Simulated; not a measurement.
# K2Mo2O8, r2SCAN: a self-consistent calculation at fixed positions

Program: an electronic-structure code (development build), plane waves with its own PAW datasets. The cell is a known structure type with other elements put in, at an estimated volume. It was generated, and needn't be a real material.

## Input

Lengths are in Å, energies in eV and positions fractional. Keys for the starting density, mixing and convergence are left out.

```yaml
crystal:
  lattice:
    - [3.96621644, 0.0, 0.0]
    - [1.98310772, -7.61115791, 0.0]
    - [0.0, 0.0, -5.69464898]
  atoms:
    - { symbol: K, position: [0.3183, 0.3634, 0.75] }
    - { symbol: K, position: [0.6817, 0.6366, 0.25] }
    - { symbol: Mo, position: [0.0819, 0.8362, 0.75] }
    - { symbol: Mo, position: [0.9181, 0.1638, 0.25] }
    - { symbol: O, position: [0.0, 0.0, 0.0] }
    - { symbol: O, position: [0.0, 0.0, 0.5] }
    - { symbol: O, position: [0.6105, 0.779, 0.75] }
    - { symbol: O, position: [0.3895, 0.221, 0.25] }
    - { symbol: O, position: [0.1763, 0.6474, 0.513] }
    - { symbol: O, position: [0.8237, 0.3526, 0.013] }
    - { symbol: O, position: [0.8237, 0.3526, 0.487] }
    - { symbol: O, position: [0.1763, 0.6474, 0.987] }
kpoints:
  mp_grid: { grid: [5, 3, 3], shift: [0.5, 0.5, 0.5] }
magnetization:
  spin_polarized: false
scf:
  occupations: { method: fermi_dirac }
  lower_state_search: "off"
hamiltonian:
  pseudopotentials: { kind: paw }
  xc: r2scan
basis:
  ecutwfc: 500
```

## Result

- Free energy: -17565.2732 eV per cell, -1463.7728 eV per atom (its zero depends on the PAW datasets)
- Energy extrapolated to zero smearing: -17565.1221 eV per cell
- Valence electrons: 94
- k-points at the start of the run: 16
- Spin: not polarised

Electrons near each atom are the smooth valence density's integral over a sphere (radii in Å: K 1.40, Mo 1.40, O 0.95). The spheres may overlap, only waves up to 11 Å⁻¹ are summed, and the values aren't ionic charges.

| Atom | Electrons |
|---|---|
| K 1 | 7.97 |
| K 2 | 7.97 |
| Mo 3 | 13.25 |
| Mo 4 | 13.25 |
| O 5 | 5.79 |
| O 6 | 5.79 |
| O 7 | 5.63 |
| O 8 | 5.63 |
| O 9 | 5.54 |
| O 10 | 5.54 |
| O 11 | 5.54 |
| O 12 | 5.54 |

Long-wave Fourier components of the smooth valence density, as its integral over the cell times exp(-iG·r), in electrons:

| h k l | d, Å | Re | Im |
|---|---|---|---|
| 0 1 0 | 7.611 | 1.77 | 0.00 |
| 0 1 1 | 4.560 | -19.1 | 0.00 |
| 0 1 -1 | 4.560 | 19.1 | 0.00 |
| 1 0 0 | 3.838 | 22.2 | 0.00 |
| 1 1 0 | 3.838 | 22.2 | 0.00 |
| 0 2 0 | 3.806 | -15.3 | 0.00 |
| 1 0 1 | 3.183 | 12.8 | 0.00 |
| 1 0 -1 | 3.183 | -12.8 | 0.00 |
| 1 1 1 | 3.183 | -12.8 | 0.00 |
| 1 1 -1 | 3.183 | 12.8 | 0.00 |
| 0 2 1 | 3.164 | -26.1 | 0.00 |
| 0 2 -1 | 3.164 | 26.1 | 0.00 |
| 1 2 0 | 3.125 | 6.15 | 0.00 |
| 1 -1 0 | 3.125 | 6.15 | 0.00 |

This state isn't known to be the ground state.
